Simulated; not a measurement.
# Bi4Li4F16, r2SCAN: a self-consistent calculation at fixed positions

Program: an electronic-structure code (development build), plane waves with its own PAW datasets. The cell is a slab in vacuum. It was generated, and needn't be a real material.

## Input

Lengths are in Å, energies in eV and positions fractional. Keys for the starting density, mixing and convergence are left out.

```yaml
crystal:
  lattice:
    - [5.204046, 0.0, 0.0]
    - [-2.980843, 6.343784, 0.0]
    - [0.0, 0.0, 25.01984937]
  atoms:
    - { symbol: Bi, position: [0.017254, 0.020239, 0.33973026] }
    - { symbol: Bi, position: [0.011716, 0.329542, 0.5260446] }
    - { symbol: Bi, position: [0.782325, 0.740595, 0.47728784] }
    - { symbol: Bi, position: [0.81977, 0.034667, 0.65812225] }
    - { symbol: Li, position: [0.511854, 0.204122, 0.42810216] }
    - { symbol: Li, position: [0.526316, 0.487652, 0.62001772] }
    - { symbol: Li, position: [0.282292, 0.594461, 0.38876358] }
    - { symbol: Li, position: [0.276244, 0.900074, 0.56433976] }
    - { symbol: F, position: [0.037266, 0.768991, 0.40297642] }
    - { symbol: F, position: [0.12636, 0.111531, 0.57709181] }
    - { symbol: F, position: [0.376576, 0.244249, 0.36902533] }
    - { symbol: F, position: [0.437465, 0.511984, 0.54785018] }
    - { symbol: F, position: [0.612942, 0.697979, 0.35229386] }
    - { symbol: F, position: [0.595951, 0.981741, 0.5200686] }
    - { symbol: F, position: [0.722168, 0.36682, 0.4641278] }
    - { symbol: F, position: [0.770257, 0.67018, 0.64678332] }
    - { symbol: F, position: [0.683501, 0.011109, 0.42377902] }
    - { symbol: F, position: [0.705752, 0.245404, 0.59614119] }
    - { symbol: F, position: [0.364033, 0.556777, 0.45800162] }
    - { symbol: F, position: [0.38044, 0.839199, 0.628295] }
    - { symbol: F, position: [0.169586, 0.076411, 0.47385359] }
    - { symbol: F, position: [0.230119, 0.385574, 0.66026974] }
    - { symbol: F, position: [0.001639, 0.386152, 0.34944955] }
    - { symbol: F, position: [0.013973, 0.662213, 0.53195921] }
kpoints:
  mp_grid: { grid: [4, 3, 1], shift: [0.0, 0.5, 0.0] }
magnetization:
  spin_polarized: false
scf:
  occupations: { method: gaussian, width: 0.1286 }
  lower_state_search: "off"
hamiltonian:
  pseudopotentials: { kind: paw }
  xc: r2scan
efield:
  axis: 3
  dipole_correction: true
basis:
  ecutwfc: 500
```

## Result

- Free energy: -63432.0480 eV per cell, -2643.0020 eV per atom (its zero depends on the PAW datasets)
- Energy extrapolated to zero smearing: -63432.0480 eV per cell
- Valence electrons: 184
- k-points at the start of the run: 7
- Spin: not polarised

Electrons near each atom are the smooth valence density's integral over a sphere (radii in Å: Bi 1.40, Li 1.40, F 0.96). The spheres may overlap, only waves up to 11 Å⁻¹ are summed, and the values aren't ionic charges.

| Atom | Electrons |
|---|---|
| Bi 1 | 12.47 |
| Bi 2 | 12.57 |
| Bi 3 | 12.69 |
| Bi 4 | 12.31 |
| Li 5 | 5.91 |
| Li 6 | 5.56 |
| Li 7 | 3.96 |
| Li 8 | 4.06 |
| F 9 | 6.71 |
| F 10 | 6.71 |
| F 11 | 6.77 |
| F 12 | 6.79 |
| F 13 | 6.70 |
| F 14 | 6.73 |
| F 15 | 6.81 |
| F 16 | 6.72 |
| F 17 | 6.67 |
| F 18 | 6.70 |
| F 19 | 6.81 |
| F 20 | 6.69 |
| F 21 | 6.72 |
| F 22 | 6.69 |
| F 23 | 6.66 |
| F 24 | 6.82 |

Long-wave Fourier components of the smooth valence density, as the integral over the cell of the density times exp(-iG·r), in electrons:

| h k l | d, Å | Re | Im |
|---|---|---|---|
| 0 0 1 | 25.020 | -146 | 0.11 |
| 0 0 2 | 12.510 | 60.5 | 0.14 |
| 0 0 3 | 8.340 | 10.0 | -0.60 |
| 0 1 0 | 6.344 | 7.90 | -3.59 |
| 0 0 4 | 6.255 | -25.1 | 0.70 |
| 0 1 1 | 6.149 | -0.41 | 1.11 |
| 0 1 -1 | 6.149 | -4.94 | 2.80 |
| 0 1 2 | 5.658 | -12.9 | 2.09 |
| 0 1 -2 | 5.658 | -2.75 | 0.39 |
| 0 1 3 | 5.049 | 22.4 | -3.58 |
| 0 1 -3 | 5.049 | 5.35 | -2.28 |
| 0 0 5 | 5.004 | -4.88 | -0.15 |
| 1 -1 0 | 4.911 | 23.3 | 18.7 |
| 1 -1 1 | 4.819 | -23.6 | -18.7 |

This state isn't known to be the ground state.
